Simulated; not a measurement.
# Si2Ir2La, PBE: a self-consistent calculation at fixed positions

Program: an electronic-structure code (development build), plane waves with its own PAW datasets. The cell is strained, with displaced atoms. It was generated, and needn't be a real material.

## Input

Lengths are in Å, energies in eV and positions fractional. Keys for the starting density, mixing and convergence are left out.

```yaml
crystal:
  lattice:
    - [-0.002443, 4.050411, -0.015551]
    - [4.060004, -0.002443, -0.001881]
    - [2.031135, 2.043447, -5.111418]
  atoms:
    - { symbol: Si, position: [0.363935, 0.37086, 0.248682] }
    - { symbol: Si, position: [0.629133, 0.626263, 0.745072] }
    - { symbol: Ir, position: [0.744682, 0.241955, 0.497449] }
    - { symbol: Ir, position: [0.255381, 0.743652, 0.500069] }
    - { symbol: La, position: [0.986775, 0.99741, 0.012273] }
kpoints:
  mp_grid: { grid: [5, 5, 4], shift: [0.0, 0.0, 0.5] }
magnetization:
  spin_polarized: false
scf:
  occupations: { method: fermi_dirac }
  lower_state_search: "off"
hamiltonian:
  pseudopotentials: { kind: paw }
  xc: pbe
basis:
  ecutwfc: 420
```

## Result

- Free energy: -31397.3248 eV per cell, -6279.4650 eV per atom (its zero depends on the PAW datasets)
- Energy extrapolated to zero smearing: -31397.2880 eV per cell
- Valence electrons: 53
- k-points at the start of the run: 50
- Spin: not polarised

Electrons near each atom are the smooth valence density's integral over a sphere (radii in Å: Si 1.40, Ir 1.40, La 1.40). The spheres may overlap, only waves up to 11 Å⁻¹ are summed, and the values aren't ionic charges.

| Atom | Electrons |
|---|---|
| Si 1 | 4.08 |
| Si 2 | 4.08 |
| Ir 3 | 16.33 |
| Ir 4 | 16.33 |
| La 5 | 8.34 |

Long-wave Fourier components of the smooth valence density, as its integral over the cell times exp(-iG·r), in electrons:

| h k l | d, Å | Re | Im |
|---|---|---|---|
| 0 0 1 | 5.103 | -20.5 | -0.80 |
| 1 0 1 | 3.775 | 4.01 | -0.07 |
| 0 1 1 | 3.774 | 2.74 | -0.44 |
| 0 1 0 | 3.771 | 3.26 | 0.07 |
| 1 0 0 | 3.755 | 2.38 | 0.41 |
| 1 -1 0 | 2.869 | -13.5 | 1.15 |
| 1 1 1 | 2.866 | -13.5 | -0.83 |
| 1 0 2 | 2.615 | 3.14 | -0.17 |
| 0 1 2 | 2.609 | 4.35 | -0.35 |
| 0 1 -1 | 2.606 | 4.05 | 0.27 |
| 1 0 -1 | 2.595 | 4.38 | 0.48 |
| 0 0 2 | 2.551 | 18.0 | -0.23 |
| 1 -1 1 | 2.506 | 18.9 | -0.65 |
| 1 1 2 | 2.505 | 18.9 | 0.83 |

This state isn't known to be the ground state.
